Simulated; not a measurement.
# S4As4Nd4, PBE: a self-consistent calculation at fixed positions

Program: an electronic-structure code (development build), plane waves with its own PAW datasets. The cell is a known structure type with other elements put in, then strained and with its atoms displaced. It was generated, and needn't be a real material.

## Input

Lengths are in Å, energies in eV and positions fractional. Keys for the starting density, mixing and convergence are left out.

```yaml
crystal:
  lattice:
    - [4.056594, 0.069317, -0.060489]
    - [0.069326, 4.057983, 0.008408]
    - [-0.264465, 0.036757, 17.757242]
  atoms:
    - { symbol: S, position: [0.25357, 0.762707, 0.179911] }
    - { symbol: S, position: [0.24836, 0.801351, 0.683283] }
    - { symbol: S, position: [0.812288, 0.209536, 0.802342] }
    - { symbol: S, position: [0.770575, 0.215265, 0.300824] }
    - { symbol: As, position: [0.225918, 0.251488, 0.992784] }
    - { symbol: As, position: [0.286799, 0.179622, 0.504536] }
    - { symbol: As, position: [0.848599, 0.761932, 0.004151] }
    - { symbol: As, position: [0.707758, 0.807377, 0.493432] }
    - { symbol: Nd, position: [0.219362, 0.76236, 0.356476] }
    - { symbol: Nd, position: [0.253702, 0.786914, 0.874831] }
    - { symbol: Nd, position: [0.758142, 0.352951, 0.62753] }
    - { symbol: Nd, position: [0.777551, 0.195413, 0.160147] }
kpoints:
  mp_grid: { grid: [5, 5, 1], shift: [0.0, 0.5, 0.0] }
magnetization:
  spin_polarized: false
scf:
  occupations: { method: fermi_dirac }
  lower_state_search: "off"
hamiltonian:
  pseudopotentials: { kind: paw }
  xc: pbe
basis:
  ecutwfc: 420
```

## Result

- Free energy: -52365.9060 eV per cell, -4363.8255 eV per atom (its zero depends on the PAW datasets)
- Energy extrapolated to zero smearing: -52364.7000 eV per cell
- Valence electrons: 140
- k-points at the start of the run: 13
- Spin: not polarised

Electrons near each atom are the smooth valence density's integral over a sphere (radii in Å: S 1.32, As 1.40, Nd 1.40). The spheres may overlap, only waves up to 11 Å⁻¹ are summed, and the values aren't ionic charges.

| Atom | Electrons |
|---|---|
| S 1 | 5.37 |
| S 2 | 5.22 |
| S 3 | 5.21 |
| S 4 | 5.44 |
| As 5 | 14.04 |
| As 6 | 14.14 |
| As 7 | 14.01 |
| As 8 | 14.16 |
| Nd 9 | 11.47 |
| Nd 10 | 11.50 |
| Nd 11 | 11.44 |
| Nd 12 | 11.59 |

Long-wave Fourier components of the smooth valence density, as its integral over the cell times exp(-iG·r), in electrons:

| h k l | d, Å | Re | Im |
|---|---|---|---|
| 0 0 1 | 17.751 | -0.84 | -2.60 |
| 0 0 2 | 8.876 | 32.0 | 0.08 |
| 0 0 3 | 5.917 | -0.83 | 9.30 |
| 0 0 4 | 4.438 | 16.1 | 5.48 |
| 0 1 0 | 4.056 | 13.9 | 2.38 |
| 1 0 0 | 4.053 | 8.30 | -2.49 |
| 1 0 -1 | 3.978 | 11.6 | -2.96 |
| 0 1 1 | 3.958 | -1.87 | -3.74 |
| 0 1 -1 | 3.950 | -2.98 | 5.25 |
| 1 0 1 | 3.926 | 16.2 | -5.74 |
| 1 0 -2 | 3.729 | -21.7 | -5.33 |
| 0 1 2 | 3.696 | -13.5 | 7.90 |
| 0 1 -2 | 3.682 | 25.6 | -1.93 |
| 1 0 2 | 3.646 | 21.7 | -4.12 |

This state isn't known to be the ground state.
